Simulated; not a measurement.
# Yb2Fe6, PBE with spin-orbit coupling: a self-consistent calculation at fixed positions

Program: an electronic-structure code (development build), plane waves with its own PAW datasets. The cell is a known structure type with other elements put in, at an estimated volume. It was generated, and needn't be a real material.

## Input

Lengths are in Å, energies in eV and positions fractional. Keys for the starting density, mixing and convergence are left out.

```yaml
crystal:
  lattice:
    - [4.77855021, 0.0, 0.0]
    - [0.0, 4.77855021, 0.0]
    - [0.0, 0.0, 4.77855021]
  atoms:
    - { symbol: Yb, position: [0.0, 0.0, 0.0], spin: 1, spin_axis: [1.0, 0.0, 0.0] }
    - { symbol: Yb, position: [0.5, 0.5, 0.5], spin: 1, spin_axis: [1.0, 0.0, 0.0] }
    - { symbol: Fe, position: [0.25, 0.0, 0.5], spin: 4, spin_axis: [1.0, 0.0, 0.0] }
    - { symbol: Fe, position: [0.5, 0.75, 0.0], spin: 4, spin_axis: [1.0, 0.0, 0.0] }
    - { symbol: Fe, position: [0.75, 0.0, 0.5], spin: 4, spin_axis: [1.0, 0.0, 0.0] }
    - { symbol: Fe, position: [0.5, 0.25, 0.0], spin: 4, spin_axis: [1.0, 0.0, 0.0] }
    - { symbol: Fe, position: [0.0, 0.5, 0.75], spin: 4, spin_axis: [1.0, 0.0, 0.0] }
    - { symbol: Fe, position: [0.0, 0.5, 0.25], spin: 4, spin_axis: [1.0, 0.0, 0.0] }
kpoints:
  mp_grid: { grid: [4, 4, 4], shift: [0.0, 0.0, 0.0] }
magnetization:
  noncollinear: true
  spin_orbit: true
scf:
  occupations: { method: fermi_dirac }
hamiltonian:
  pseudopotentials: { kind: paw_fr }
  xc: pbe
basis:
  ecutwfc: 420
```

## Result

The moments were held by a constraint that the input above leaves out: spin_locking {"lock_directions": true}.

- Free energy: -54502.1339 eV per cell, -6812.7667 eV per atom (its zero depends on the PAW datasets)
- Energy extrapolated to zero smearing: -54501.8844 eV per cell
- Valence electrons: 144
- k-points at the start of the run: 18
- Spin: spinor wavefunctions
- Total spin moment of the cell: about (14.4, 0.0, 0.0) μB

Electrons near each atom are the smooth valence density's integral over a sphere (radii in Å: Yb 1.40, Fe 1.40). The spheres may overlap, only waves up to 11 Å⁻¹ are summed, and the values aren't ionic charges. The spin moments are the program's own, under a smooth weight round each atom that overlaps its neighbours', so an atom can show some of a neighbour's spin and they needn't add up to the total.

| Atom | Electrons | Spin moment (x, y, z), μB |
|---|---|---|
| Yb 1 | 22.64 | 0.34, 0.00, 0.00 |
| Yb 2 | 22.64 | 0.34, 0.00, 0.00 |
| Fe 3 | 15.83 | 2.26, 0.00, 0.00 |
| Fe 4 | 15.83 | 2.26, 0.00, 0.00 |
| Fe 5 | 15.83 | 2.26, 0.00, 0.00 |
| Fe 6 | 15.83 | 2.26, 0.00, 0.00 |
| Fe 7 | 15.83 | 2.26, 0.00, 0.00 |
| Fe 8 | 15.83 | 2.26, 0.00, 0.00 |

Long-wave Fourier components of the smooth valence density, as its integral over the cell times exp(-iG·r), in electrons:

| h k l | d, Å | Re | Im |
|---|---|---|---|
| 0 1 1 | 3.379 | 10.7 | 0.00 |
| 0 1 -1 | 3.379 | 10.7 | 0.00 |
| 1 0 1 | 3.379 | 10.7 | 0.00 |
| 1 0 -1 | 3.379 | 10.7 | 0.00 |
| 1 1 0 | 3.379 | 10.7 | 0.00 |
| 1 -1 0 | 3.379 | 10.7 | 0.00 |
| 0 0 2 | 2.389 | 47.5 | 0.00 |
| 0 2 0 | 2.389 | 47.5 | 0.00 |
| 2 0 0 | 2.389 | 47.5 | 0.00 |
| 0 1 2 | 2.137 | 35.6 | 0.00 |
| 0 1 -2 | 2.137 | 35.6 | 0.00 |
| 0 2 1 | 2.137 | -35.6 | 0.00 |
| 0 2 -1 | 2.137 | -35.6 | 0.00 |
| 1 0 2 | 2.137 | -35.6 | 0.00 |
